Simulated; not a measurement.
# WSr2O6Co, r2SCAN0: a self-consistent calculation at fixed positions

Program: an electronic-structure code (development build), plane waves with its own PAW datasets. The cell is strained, with displaced atoms. It was generated, and needn't be a real material.

## Input

Lengths are in Å, energies in eV and positions fractional. Keys for the starting density, mixing and convergence are left out.

```yaml
crystal:
  lattice:
    - [0.114439, 3.914456, 3.926908]
    - [3.88477, 0.135707, 3.90564]
    - [3.961171, 3.969589, 0.059306]
  atoms:
    - { symbol: W, position: [0.985247, 0.000803, 0.99282] }
    - { symbol: Sr, position: [0.261401, 0.230271, 0.231625] }
    - { symbol: Sr, position: [0.748041, 0.745546, 0.752357] }
    - { symbol: O, position: [0.750906, 0.253613, 0.249752] }
    - { symbol: O, position: [0.255447, 0.775621, 0.232033] }
    - { symbol: O, position: [0.268474, 0.74725, 0.739707] }
    - { symbol: O, position: [0.756944, 0.263592, 0.747942] }
    - { symbol: O, position: [0.259671, 0.234341, 0.766596] }
    - { symbol: O, position: [0.74098, 0.778411, 0.238824] }
    - { symbol: Co, position: [0.501063, 0.491334, 0.506995] }
kpoints:
  mp_grid: { grid: [2, 3, 2], shift: [0, 0, 0] }
magnetization:
  spin_polarized: false
scf:
  occupations: { method: fermi_dirac }
hamiltonian:
  pseudopotentials: { kind: paw }
  xc: r2scan0
basis:
  ecutwfc: 500
```

## Result

The hybrid ran on the mesh above. Its free energy and density were then corrected to a 4×4×4 mesh, by adding the change that an r2SCAN run showed between the two meshes.

- Free energy: -26048.9213 eV per cell, -2604.8921 eV per atom (its zero depends on the PAW datasets)
- Valence electrons: 87
- k-points at the start of the run: 8
- Spin: not polarised

Electrons near each atom are the smooth valence density's integral over a sphere (radii in Å: W 1.40, Sr 1.40, O 0.95, Co 1.39). The spheres may overlap, only waves up to 11 Å⁻¹ are summed, and the values aren't ionic charges.

| Atom | Electrons |
|---|---|
| W 1 | 13.56 |
| Sr 2 | 8.08 |
| Sr 3 | 8.04 |
| O 4 | 5.82 |
| O 5 | 5.80 |
| O 6 | 5.83 |
| O 7 | 5.89 |
| O 8 | 5.82 |
| O 9 | 5.89 |
| Co 10 | 17.46 |

Long-wave Fourier components of the smooth valence density, as the integral over the cell of the density times exp(-iG·r), in electrons:

| h k l | d, Å | Re | Im |
|---|---|---|---|
| 1 1 1 | 4.594 | -5.48 | 0.99 |
| 0 0 1 | 4.502 | -2.57 | 1.09 |
| 1 0 0 | 4.416 | -6.43 | 0.92 |
| 0 1 0 | 4.384 | -2.33 | -0.91 |
| 1 1 0 | 3.886 | 20.9 | -1.01 |
| 1 0 1 | 3.870 | 20.8 | -0.46 |
| 0 1 1 | 3.862 | 21.2 | -2.53 |
| 1 1 2 | 2.804 | 18.1 | 1.57 |
| 2 1 1 | 2.771 | 18.0 | 2.96 |
| 1 2 1 | 2.752 | 17.7 | 2.20 |
| 1 0 -1 | 2.727 | 17.8 | -0.09 |
| 0 1 -1 | 2.715 | 18.1 | 2.52 |
| 1 -1 0 | 2.669 | 17.2 | -0.86 |
| 2 1 2 | 2.382 | -6.76 | 2.18 |

This state isn't known to be the ground state. Spin polarisation was switched off, and a magnetic state may lie much lower.
